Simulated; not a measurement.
# Ti6Ge2C4, PBEsol: a self-consistent calculation at fixed positions

Program: an electronic-structure code (development build), plane waves with its own PAW datasets. The cell is a known structure type with other elements put in, at an estimated volume. It was generated, and needn't be a real material.

## Input

Lengths are in Å, energies in eV and positions fractional. Keys for the starting density, mixing and convergence are left out.

```yaml
crystal:
  lattice:
    - [1.524555, 2.640604, 0.0]
    - [-1.524555, 2.640604, 0.0]
    - [0.0, 0.0, 17.575141]
  atoms:
    - { symbol: Ti, position: [0.0, 0.0, 0.0] }
    - { symbol: Ti, position: [0.0, 0.0, 0.5] }
    - { symbol: Ti, position: [0.66667, 0.66666, 0.1355] }
    - { symbol: Ti, position: [0.33334, 0.33333, 0.6355] }
    - { symbol: Ti, position: [0.66667, 0.66666, 0.3645] }
    - { symbol: Ti, position: [0.33333, 0.33333, 0.8645] }
    - { symbol: Ge, position: [0.0, 0.0, 0.25] }
    - { symbol: Ge, position: [0.0, 0.0, 0.75] }
    - { symbol: C, position: [0.33333, 0.33334, 0.0722] }
    - { symbol: C, position: [0.66666, 0.66667, 0.5722] }
    - { symbol: C, position: [0.33333, 0.33334, 0.4278] }
    - { symbol: C, position: [0.66667, 0.66667, 0.9278] }
kpoints:
  mp_grid: { grid: [7, 7, 1], shift: [0.0, 0.0, 0.5] }
magnetization:
  spin_polarized: false
scf:
  occupations: { method: fermi_dirac }
  lower_state_search: "off"
hamiltonian:
  pseudopotentials: { kind: paw }
  xc: pbesol
basis:
  ecutwfc: 420
```

## Result

- Free energy: -24348.2789 eV per cell, -2029.0232 eV per atom (its zero depends on the PAW datasets)
- Energy extrapolated to zero smearing: -24348.1792 eV per cell
- Valence electrons: 116
- k-points at the start of the run: 8
- Spin: not polarised

Electrons near each atom are the smooth valence density's integral over a sphere (radii in Å: Ti 1.40, Ge 1.40, C 1.06). The spheres may overlap, only waves up to 11 Å⁻¹ are summed, and the values aren't ionic charges.

| Atom | Electrons |
|---|---|
| Ti 1 | 11.58 |
| Ti 2 | 11.58 |
| Ti 3 | 11.48 |
| Ti 4 | 11.48 |
| Ti 5 | 11.48 |
| Ti 6 | 11.48 |
| Ge 7 | 13.19 |
| Ge 8 | 13.19 |
| C 9 | 3.99 |
| C 10 | 3.99 |
| C 11 | 3.99 |
| C 12 | 3.99 |

Long-wave Fourier components of the smooth valence density, as its integral over the cell times exp(-iG·r), in electrons:

| h k l | d, Å | Re | Im |
|---|---|---|---|
| 0 0 2 | 8.788 | -0.70 | 0.00 |
| 0 0 4 | 4.394 | 2.62 | 0.00 |
| 0 0 6 | 2.929 | -2.33 | 0.00 |
| 0 1 0 | 2.641 | 13.8 | 0.00 |
| 1 0 0 | 2.641 | 13.8 | 0.00 |
| 1 1 0 | 2.641 | 13.8 | 0.00 |
| 0 1 1 | 2.611 | 13.7 | 0.00 |
| 0 1 -1 | 2.611 | -13.7 | 0.00 |
| 1 0 1 | 2.611 | 13.7 | 0.00 |
| 1 0 -1 | 2.611 | -13.7 | 0.00 |
| 1 1 1 | 2.611 | -13.7 | 0.00 |
| 1 1 -1 | 2.611 | 13.7 | 0.00 |
| 0 1 2 | 2.529 | -5.65 | 0.00 |
| 0 1 -2 | 2.529 | -5.65 | 0.00 |

This state isn't known to be the ground state.
